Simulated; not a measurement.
# B6C4Y4, PBE: a self-consistent calculation at fixed positions

Program: an electronic-structure code (development build), plane waves with its own PAW datasets. The cell is strained, with displaced atoms. It was generated, and needn't be a real material.

## Input

Lengths are in Å, energies in eV and positions fractional. Keys for the starting density, mixing and convergence are left out.

```yaml
crystal:
  lattice:
    - [3.453062, 0.002672, 3.667074]
    - [1.73813, -7.002459, -0.015941]
    - [3.472383, -0.009369, -3.685192]
  atoms:
    - { symbol: B, position: [0.01753, 0.027363, 0.993496] }
    - { symbol: B, position: [0.506589, 0.997768, 0.502347] }
    - { symbol: C, position: [0.076623, 0.779685, 0.044114] }
    - { symbol: C, position: [0.549054, 0.795442, 0.588491] }
    - { symbol: C, position: [0.480693, 0.20628, 0.428625] }
    - { symbol: C, position: [0.952269, 0.229732, 0.928382] }
    - { symbol: B, position: [0.093512, 0.567382, 0.072069] }
    - { symbol: B, position: [0.599687, 0.596174, 0.59966] }
    - { symbol: B, position: [0.406285, 0.441871, 0.434566] }
    - { symbol: B, position: [0.897247, 0.453846, 0.889007] }
    - { symbol: "Y", position: [0.4581, 0.285546, 0.935635] }
    - { symbol: "Y", position: [0.944216, 0.26308, 0.431071] }
    - { symbol: "Y", position: [0.07433, 0.720007, 0.580028] }
    - { symbol: "Y", position: [0.555301, 0.729704, 0.052677] }
kpoints:
  mp_grid: { grid: [4, 3, 4], shift: [0.5, 0.5, 0.5] }
magnetization:
  spin_polarized: false
scf:
  occupations: { method: fermi_dirac }
  lower_state_search: "off"
hamiltonian:
  pseudopotentials: { kind: paw }
  xc: pbe
basis:
  ecutwfc: 420
```

## Result

- Free energy: -17338.6982 eV per cell, -1238.4784 eV per atom (its zero depends on the PAW datasets)
- Energy extrapolated to zero smearing: -17338.6257 eV per cell
- Valence electrons: 78
- k-points at the start of the run: 24
- Spin: not polarised

Electrons near each atom are the smooth valence density's integral over a sphere (radii in Å: B 1.15, C 1.06, Y 1.40). The spheres may overlap, only waves up to 11 Å⁻¹ are summed, and the values aren't ionic charges.

| Atom | Electrons |
|---|---|
| B 1 | 3.21 |
| B 2 | 3.61 |
| C 3 | 4.03 |
| C 4 | 4.44 |
| C 5 | 4.10 |
| C 6 | 4.26 |
| B 7 | 3.34 |
| B 8 | 3.50 |
| B 9 | 2.94 |
| B 10 | 3.30 |
| Y 11 | 9.04 |
| Y 12 | 8.97 |
| Y 13 | 9.08 |
| Y 14 | 9.09 |

Long-wave Fourier components of the smooth valence density, as its integral over the cell times exp(-iG·r), in electrons:

| h k l | d, Å | Re | Im |
|---|---|---|---|
| 0 1 0 | 7.001 | -7.08 | 0.48 |
| 0 0 1 | 4.971 | 0.93 | 2.98 |
| 1 0 0 | 4.950 | -1.03 | -0.15 |
| 0 1 1 | 4.451 | -3.77 | -0.62 |
| 1 1 0 | 4.425 | 1.86 | -0.61 |
| 0 1 -1 | 3.745 | 0.88 | 1.66 |
| 1 -1 0 | 3.743 | -2.40 | 1.20 |
| 1 0 -1 | 3.676 | -3.95 | -0.23 |
| 0 2 0 | 3.500 | -25.8 | -1.20 |
| 1 1 1 | 3.363 | -1.73 | -0.74 |
| 1 0 1 | 3.360 | -3.14 | 0.00 |
| 1 -1 -1 | 3.259 | 3.16 | -0.90 |
| 1 1 -1 | 3.250 | 3.53 | -0.44 |
| 0 2 1 | 3.142 | -1.22 | 0.78 |

This state isn't known to be the ground state.
